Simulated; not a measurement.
# PU, LDA +U: a self-consistent calculation at fixed positions

Program: an electronic-structure code (development build), plane waves with its own PAW datasets. The cell matches entry 1539553 of the Crystallography Open Database, at 1.014 times its volume per atom.

## Input

Lengths are in Å, energies in eV and positions fractional. Keys for the starting density, mixing and convergence are left out.

```yaml
crystal:
  lattice:
    - [0.0, 2.81282059, 2.81282059]
    - [2.81282059, 0.0, 2.81282059]
    - [2.81282059, 2.81282059, 0.0]
  atoms:
    - { symbol: P, position: [0.0, 0.0, 0.0] }
    - { symbol: U, position: [0.5, 0.5, 0.5] }
kpoints:
  mp_grid: { grid: [6, 6, 6], shift: [0.0, 0.0, 0.0] }
magnetization:
  spin_polarized: false
scf:
  occupations: { method: tetrahedron }
hamiltonian:
  pseudopotentials: { kind: paw }
  xc: lda
  hubbard:
    projectors: all-electron-ortho-atomic
    sites: [{ species: U, l: f, u: 4.01, j: 0.87 }]
basis:
  ecutwfc: 420
```

## Result

- Free energy: -14438.0412 eV per cell, -7219.0206 eV per atom (its zero depends on the PAW datasets)
- Valence electrons: 19
- k-points at the start of the run: 112 (the crystal's symmetry wasn't imposed)
- Spin: not polarised

Electrons near each atom are the smooth valence density's integral over a sphere (radii in Å: P 1.39, U 1.40). The spheres may overlap, only waves up to 11 Å⁻¹ are summed, and the values aren't ionic charges.

| Atom | Electrons |
|---|---|
| P 1 | 4.83 |
| U 2 | 10.85 |

Eigenvalues of the Hubbard occupation matrices (for one spin):

- U 2 5f: 0.03 0.03 0.03 0.07 0.16 0.16 0.81

Long-wave Fourier components of the smooth valence density, as the integral over the cell of the density times exp(-iG·r), in electrons:

| h k l | d, Å | Re | Im |
|---|---|---|---|
| 0 0 1 | 3.248 | -3.96 | 0.00 |
| 0 1 0 | 3.248 | -3.96 | 0.00 |
| 1 0 0 | 3.248 | -3.96 | 0.00 |
| 1 1 1 | 3.248 | -3.94 | 0.00 |
| 0 1 1 | 2.813 | 6.36 | 0.00 |
| 1 0 1 | 2.813 | 6.36 | 0.00 |
| 1 1 0 | 2.813 | 6.36 | 0.00 |
| 0 1 -1 | 1.989 | 2.30 | 0.00 |
| 1 0 -1 | 1.989 | 2.30 | 0.00 |
| 1 1 2 | 1.989 | 2.24 | 0.00 |
| 1 2 1 | 1.989 | 2.24 | 0.00 |
| 1 -1 0 | 1.989 | 2.30 | 0.00 |
| 2 1 1 | 1.989 | 2.24 | 0.00 |
| 0 1 2 | 1.696 | -0.98 | 0.00 |

This state isn't known to be the ground state.
